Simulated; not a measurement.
# Eu2In4P3, r2SCAN: a self-consistent calculation at fixed positions

Program: an electronic-structure code (development build), plane waves with its own PAW datasets. The cell is a crystal's, with a point defect. It was generated, and needn't be a real material.

## Input

Lengths are in Å, energies in eV and positions fractional. Keys for the starting density, mixing and convergence are left out.

```yaml
crystal:
  lattice:
    - [4.062465, 0.029424, -0.009536]
    - [-2.005751, 3.518153, -0.044249]
    - [-0.041096, -0.243913, 17.732694]
  atoms:
    - { symbol: Eu, position: [0.009091, 0.008792, 0.998537] }
    - { symbol: Eu, position: [0.966903, 0.93975, 0.493584] }
    - { symbol: In, position: [0.62035, 0.291939, 0.178572] }
    - { symbol: In, position: [0.249974, 0.741062, 0.67736] }
    - { symbol: In, position: [0.6738, 0.330486, 0.338137] }
    - { symbol: In, position: [0.340503, 0.601538, 0.833528] }
    - { symbol: P, position: [0.282482, 0.644825, 0.099139] }
    - { symbol: P, position: [0.707038, 0.308319, 0.612989] }
    - { symbol: P, position: [0.272405, 0.546482, 0.391983] }
kpoints:
  mp_grid: { grid: [5, 5, 1], shift: [0.5, 0.5, 0.0] }
magnetization:
  spin_polarized: false
scf:
  occupations: { method: fermi_dirac }
  lower_state_search: standard
hamiltonian:
  pseudopotentials: { kind: paw }
  xc: r2scan
basis:
  ecutwfc: 500
```

## Result

- Free energy: -42274.2443 eV per cell, -4697.1383 eV per atom (its zero depends on the PAW datasets)
- Energy extrapolated to zero smearing: -42274.0748 eV per cell
- Valence electrons: 101
- k-points at the start of the run: 13
- Spin: not polarised

Electrons near each atom are the smooth valence density's integral over a sphere (radii in Å: Eu 1.40, In 1.40, P 1.39). The spheres may overlap, only waves up to 11 Å⁻¹ are summed, and the values aren't ionic charges.

| Atom | Electrons |
|---|---|
| Eu 1 | 14.70 |
| Eu 2 | 14.74 |
| In 3 | 11.39 |
| In 4 | 11.59 |
| In 5 | 11.65 |
| In 6 | 11.30 |
| P 7 | 4.53 |
| P 8 | 4.67 |
| P 9 | 4.79 |

Long-wave Fourier components of the smooth valence density, as its integral over the cell times exp(-iG·r), in electrons:

| h k l | d, Å | Re | Im |
|---|---|---|---|
| 0 0 1 | 17.727 | -3.91 | -3.04 |
| 0 0 2 | 8.864 | 7.96 | -0.47 |
| 0 0 3 | 5.909 | 2.67 | -5.89 |
| 0 0 4 | 4.432 | 0.92 | 3.58 |
| 0 0 5 | 3.546 | 3.55 | -1.97 |
| 1 0 0 | 3.543 | 5.30 | -3.22 |
| 0 1 0 | 3.532 | 2.45 | 1.64 |
| 1 -1 0 | 3.500 | -0.23 | -4.52 |
| 1 0 -1 | 3.486 | -23.5 | -10.8 |
| 0 1 -1 | 3.482 | 22.5 | -3.20 |
| 1 0 1 | 3.463 | 18.7 | -1.41 |
| 0 1 1 | 3.445 | -22.4 | -2.04 |
| 1 -1 1 | 3.440 | -12.3 | 6.02 |
| 1 -1 -1 | 3.427 | 21.7 | 7.94 |

This state isn't known to be the ground state.
